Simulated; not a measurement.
# Bi2O4ClGd, PBE: a self-consistent calculation at fixed positions

Program: an electronic-structure code (development build), plane waves with its own PAW datasets. The cell is strained, with displaced atoms. It was generated, and needn't be a real material.

## Input

Lengths are in Å, energies in eV and positions fractional. Keys for the starting density, mixing and convergence are left out.

```yaml
crystal:
  lattice:
    - [3.725577, -0.01838, 0.000808]
    - [-0.01838, 3.757779, 0.01255]
    - [0.001859, 0.028891, 8.575032]
  atoms:
    - { symbol: Bi, position: [0.51796, 0.501284, 0.725424] }
    - { symbol: Bi, position: [0.506905, 0.490653, 0.286538] }
    - { symbol: O, position: [0.51583, 0.06678, 0.832422] }
    - { symbol: O, position: [0.955968, 0.507169, 0.840705] }
    - { symbol: O, position: [0.439736, 0.014802, 0.141369] }
    - { symbol: O, position: [0.004694, 0.514286, 0.165964] }
    - { symbol: Cl, position: [0.992853, 0.985773, 0.463206] }
    - { symbol: Gd, position: [0.034045, 0.983017, 0.981301] }
kpoints:
  mp_grid: { grid: [5, 5, 2], shift: [0.5, 0.0, 0.5] }
magnetization:
  spin_polarized: false
scf:
  occupations: { method: fermi_dirac }
  lower_state_search: "off"
hamiltonian:
  pseudopotentials: { kind: paw }
  xc: pbe
basis:
  ecutwfc: 420
```

## Result

- Free energy: -37469.4528 eV per cell, -4683.6816 eV per atom (its zero depends on the PAW datasets)
- Energy extrapolated to zero smearing: -37469.1035 eV per cell
- Valence electrons: 79
- k-points at the start of the run: 25
- Spin: not polarised

Electrons near each atom are the smooth valence density's integral over a sphere (radii in Å: Bi 1.40, O 0.95, Cl 1.28, Gd 1.40). The spheres may overlap, only waves up to 11 Å⁻¹ are summed, and the values aren't ionic charges.

| Atom | Electrons |
|---|---|
| Bi 1 | 13.41 |
| Bi 2 | 12.87 |
| O 3 | 5.91 |
| O 4 | 5.89 |
| O 5 | 5.75 |
| O 6 | 5.75 |
| Cl 7 | 6.25 |
| Gd 8 | 16.24 |

Long-wave Fourier components of the smooth valence density, as its integral over the cell times exp(-iG·r), in electrons:

| h k l | d, Å | Re | Im |
|---|---|---|---|
| 0 0 1 | 8.575 | 17.6 | 0.99 |
| 0 0 2 | 4.287 | -10.4 | 6.32 |
| 0 1 0 | 3.758 | -2.60 | -0.55 |
| 1 0 0 | 3.725 | -2.08 | -1.11 |
| 0 1 1 | 3.450 | 12.2 | 0.48 |
| 0 1 -1 | 3.433 | 10.4 | -0.49 |
| 1 0 1 | 3.417 | 7.26 | -3.79 |
| 1 0 -1 | 3.416 | 13.9 | -2.41 |
| 0 0 3 | 2.858 | -1.91 | -1.08 |
| 0 1 2 | 2.835 | 28.5 | 4.07 |
| 0 1 -2 | 2.817 | 25.9 | 0.51 |
| 1 0 2 | 2.813 | 22.3 | -0.31 |
| 1 0 -2 | 2.812 | 27.6 | -6.23 |
| 1 -1 0 | 2.659 | 9.73 | -9.24 |

This state isn't known to be the ground state.
